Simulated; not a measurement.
# Ni2F4, PBEsol +U: a self-consistent calculation at fixed positions

Program: an electronic-structure code (development build), plane waves with its own PAW datasets. The cell is a known structure type with other elements put in, at an estimated volume. It was generated, and needn't be a real material.

## Input

Lengths are in Å, energies in eV and positions fractional. Keys for the starting density, mixing and convergence are left out.

```yaml
crystal:
  lattice:
    - [4.62530717, 0.0, 0.0]
    - [0.0, 4.62530717, 0.0]
    - [0.0, 0.0, 3.04045342]
  atoms:
    - { symbol: Ni, position: [0.0, 0.0, 0.0], spin: 2.0 }
    - { symbol: Ni, position: [0.5, 0.5, 0.5], spin: -2.0 }
    - { symbol: F, position: [0.304, 0.304, 0.0] }
    - { symbol: F, position: [0.696, 0.696, 0.0] }
    - { symbol: F, position: [0.804, 0.196, 0.5] }
    - { symbol: F, position: [0.196, 0.804, 0.5] }
kpoints:
  mp_grid: { grid: [4, 4, 6], shift: [0.0, 0.0, 0.0] }
magnetization:
  spin_polarized: true
scf:
  occupations: { method: fermi_dirac, width: 0.0949 }
hamiltonian:
  pseudopotentials: { kind: paw }
  xc: pbesol
  hubbard:
    projectors: all-electron-ortho-atomic
    sites: [{ species: Ni, l: d, u_eff: 4.51 }]
basis:
  ecutwfc: 420
```

## Result

- Free energy: -14809.0751 eV per cell, -2468.1792 eV per atom (its zero depends on the PAW datasets)
- Energy extrapolated to zero smearing: -14809.0751 eV per cell
- Valence electrons: 64
- k-points at the start of the run: 28
- Spin: collinear
- Total spin moment of the cell: about 0.0 μB

Electrons near each atom are the smooth valence density's integral over a sphere (radii in Å: Ni 1.38, F 0.96). The spheres may overlap, only waves up to 11 Å⁻¹ are summed, and the values aren't ionic charges. The spin moments are the program's own, from other spheres that don't overlap.

| Atom | Electrons | Spin moment, μB |
|---|---|---|
| Ni 1 | 17.71 | 1.71 |
| Ni 2 | 17.71 | -1.71 |
| F 3 | 6.73 | -0.03 |
| F 4 | 6.73 | -0.03 |
| F 5 | 6.73 | 0.03 |
| F 6 | 6.73 | 0.03 |

Long-wave Fourier components of the smooth valence density, as its integral over the cell times exp(-iG·r), in electrons:

| h k l | d, Å | Re | Im |
|---|---|---|---|
| 1 1 0 | 3.271 | 30.2 | 0.00 |
| 1 -1 0 | 3.271 | 30.2 | 0.00 |
| 0 1 1 | 2.541 | 18.1 | 0.00 |
| 0 1 -1 | 2.541 | 18.1 | 0.00 |
| 1 0 1 | 2.541 | 18.1 | 0.00 |
| 1 0 -1 | 2.541 | 18.1 | 0.00 |
| 0 2 0 | 2.313 | 9.11 | 0.00 |
| 2 0 0 | 2.313 | 9.11 | 0.00 |
| 1 1 1 | 2.227 | -15.7 | 0.00 |
| 1 1 -1 | 2.227 | -15.7 | 0.00 |
| 1 -1 1 | 2.227 | 15.7 | 0.00 |
| 1 -1 -1 | 2.227 | 15.7 | 0.00 |
| 1 2 0 | 2.068 | 9.75 | 0.00 |
| 1 -2 0 | 2.068 | -9.75 | 0.00 |

This state isn't known to be the ground state.
